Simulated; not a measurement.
# Gd2Br6, PBE: a self-consistent calculation at fixed positions

Program: an electronic-structure code (development build), plane waves with its own PAW datasets. The cell is a known structure type with other elements put in, then strained and with its atoms displaced. It was generated, and needn't be a real material.

## Input

Lengths are in Å, energies in eV and positions fractional. Keys for the starting density, mixing and convergence are left out.

```yaml
crystal:
  lattice:
    - [7.79174, -0.029879, -0.060855]
    - [-3.921745, 6.417077, -0.022203]
    - [-0.033928, -0.033882, 4.134706]
  atoms:
    - { symbol: Gd, position: [0.327675, 0.675008, 0.234821] }
    - { symbol: Gd, position: [0.656659, 0.318458, 0.766784] }
    - { symbol: Br, position: [0.398994, 0.312468, 0.269215] }
    - { symbol: Br, position: [0.086138, 0.394821, 0.741426] }
    - { symbol: Br, position: [0.682822, 0.080692, 0.272099] }
    - { symbol: Br, position: [0.618928, 0.701223, 0.746993] }
    - { symbol: Br, position: [0.917181, 0.602628, 0.24696] }
    - { symbol: Br, position: [0.286969, 0.908045, 0.72902] }
kpoints:
  mp_grid: { grid: [3, 3, 4], shift: [0.0, 0.0, 0.0] }
magnetization:
  spin_polarized: false
scf:
  occupations: { method: fermi_dirac }
  lower_state_search: "off"
hamiltonian:
  pseudopotentials: { kind: paw }
  xc: pbe
basis:
  ecutwfc: 420
```

## Result

- Free energy: -35362.1141 eV per cell, -4420.2643 eV per atom (its zero depends on the PAW datasets)
- Energy extrapolated to zero smearing: -35361.2881 eV per cell
- Valence electrons: 78
- k-points at the start of the run: 19
- Spin: not polarised

Electrons near each atom are the smooth valence density's integral over a sphere (radii in Å: Gd 1.40, Br 1.40). The spheres may overlap, only waves up to 11 Å⁻¹ are summed, and the values aren't ionic charges.

| Atom | Electrons |
|---|---|
| Gd 1 | 15.83 |
| Gd 2 | 15.83 |
| Br 3 | 6.16 |
| Br 4 | 6.16 |
| Br 5 | 6.20 |
| Br 6 | 6.12 |
| Br 7 | 6.17 |
| Br 8 | 6.19 |

Long-wave Fourier components of the smooth valence density, as its integral over the cell times exp(-iG·r), in electrons:

| h k l | d, Å | Re | Im |
|---|---|---|---|
| 1 -1 0 | 6.679 | -20.4 | -1.08 |
| 1 0 0 | 6.632 | -18.6 | -0.73 |
| 0 1 0 | 6.401 | -16.7 | 0.18 |
| 0 0 1 | 4.134 | 0.68 | 0.02 |
| 2 -1 0 | 3.895 | 15.2 | 2.07 |
| 1 -2 0 | 3.756 | 16.0 | 0.10 |
| 1 1 0 | 3.730 | 15.6 | 2.20 |
| 1 0 -1 | 3.544 | 13.6 | 0.55 |
| 1 -1 -1 | 3.523 | -14.7 | -1.22 |
| 1 -1 1 | 3.507 | 12.8 | 0.90 |
| 0 1 -1 | 3.499 | -16.5 | -0.26 |
| 1 0 1 | 3.474 | -14.7 | 0.25 |
| 0 1 1 | 3.447 | 13.2 | 0.97 |
| 2 -2 0 | 3.340 | -9.24 | -0.27 |

This state isn't known to be the ground state.
